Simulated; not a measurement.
# ClBi2EuS4, PBE: a self-consistent calculation at fixed positions

Program: an electronic-structure code (development build), plane waves with its own PAW datasets. The cell is a known structure type with other elements put in, at an estimated volume. It was generated, and needn't be a real material.

## Input

Lengths are in Å, energies in eV and positions fractional. Keys for the starting density, mixing and convergence are left out.

```yaml
crystal:
  lattice:
    - [4.201847, 0.0, 0.0]
    - [0.0, 4.201847, 0.0]
    - [0.0, 0.0, 9.886381]
  atoms:
    - { symbol: Cl, position: [0.0, 0.0, 0.5] }
    - { symbol: Bi, position: [0.5, 0.5, 0.7257] }
    - { symbol: Bi, position: [0.5, 0.5, 0.2743] }
    - { symbol: Eu, position: [0.0, 0.0, 0.0] }
    - { symbol: S, position: [0.5, 0.0, 0.847] }
    - { symbol: S, position: [0.0, 0.5, 0.847] }
    - { symbol: S, position: [0.5, 0.0, 0.153] }
    - { symbol: S, position: [0.0, 0.5, 0.153] }
kpoints:
  mp_grid: { grid: [4, 4, 2], shift: [0.0, 0.0, 0.5] }
magnetization:
  spin_polarized: false
scf:
  occupations: { method: fermi_dirac }
  lower_state_search: "off"
hamiltonian:
  pseudopotentials: { kind: paw }
  xc: pbe
basis:
  ecutwfc: 420
```

## Result

- Free energy: -38242.4808 eV per cell, -4780.3101 eV per atom (its zero depends on the PAW datasets)
- Energy extrapolated to zero smearing: -38242.1491 eV per cell
- Valence electrons: 78
- k-points at the start of the run: 6
- Spin: not polarised

Electrons near each atom are the smooth valence density's integral over a sphere (radii in Å: Cl 1.28, Bi 1.40, Eu 1.40, S 1.32). The spheres may overlap, only waves up to 11 Å⁻¹ are summed, and the values aren't ionic charges.

| Atom | Electrons |
|---|---|
| Cl 1 | 6.13 |
| Bi 2 | 13.04 |
| Bi 3 | 13.04 |
| Eu 4 | 15.25 |
| S 5 | 5.76 |
| S 6 | 5.76 |
| S 7 | 5.76 |
| S 8 | 5.76 |

Long-wave Fourier components of the smooth valence density, as its integral over the cell times exp(-iG·r), in electrons:

| h k l | d, Å | Re | Im |
|---|---|---|---|
| 0 0 1 | 9.886 | 17.8 | 0.00 |
| 0 0 2 | 4.943 | -8.88 | 0.00 |
| 0 1 0 | 4.202 | -3.24 | 0.00 |
| 1 0 0 | 4.202 | -3.24 | 0.00 |
| 0 1 1 | 3.867 | 10.1 | 0.00 |
| 0 1 -1 | 3.867 | 10.1 | 0.00 |
| 1 0 1 | 3.867 | 10.1 | 0.00 |
| 1 0 -1 | 3.867 | 10.1 | 0.00 |
| 0 0 3 | 3.296 | 1.96 | 0.00 |
| 0 1 2 | 3.201 | 30.1 | 0.00 |
| 0 1 -2 | 3.201 | 30.1 | 0.00 |
| 1 0 2 | 3.201 | 30.1 | 0.00 |
| 1 0 -2 | 3.201 | 30.1 | 0.00 |
| 1 1 0 | 2.971 | 18.0 | 0.00 |

This state isn't known to be the ground state.
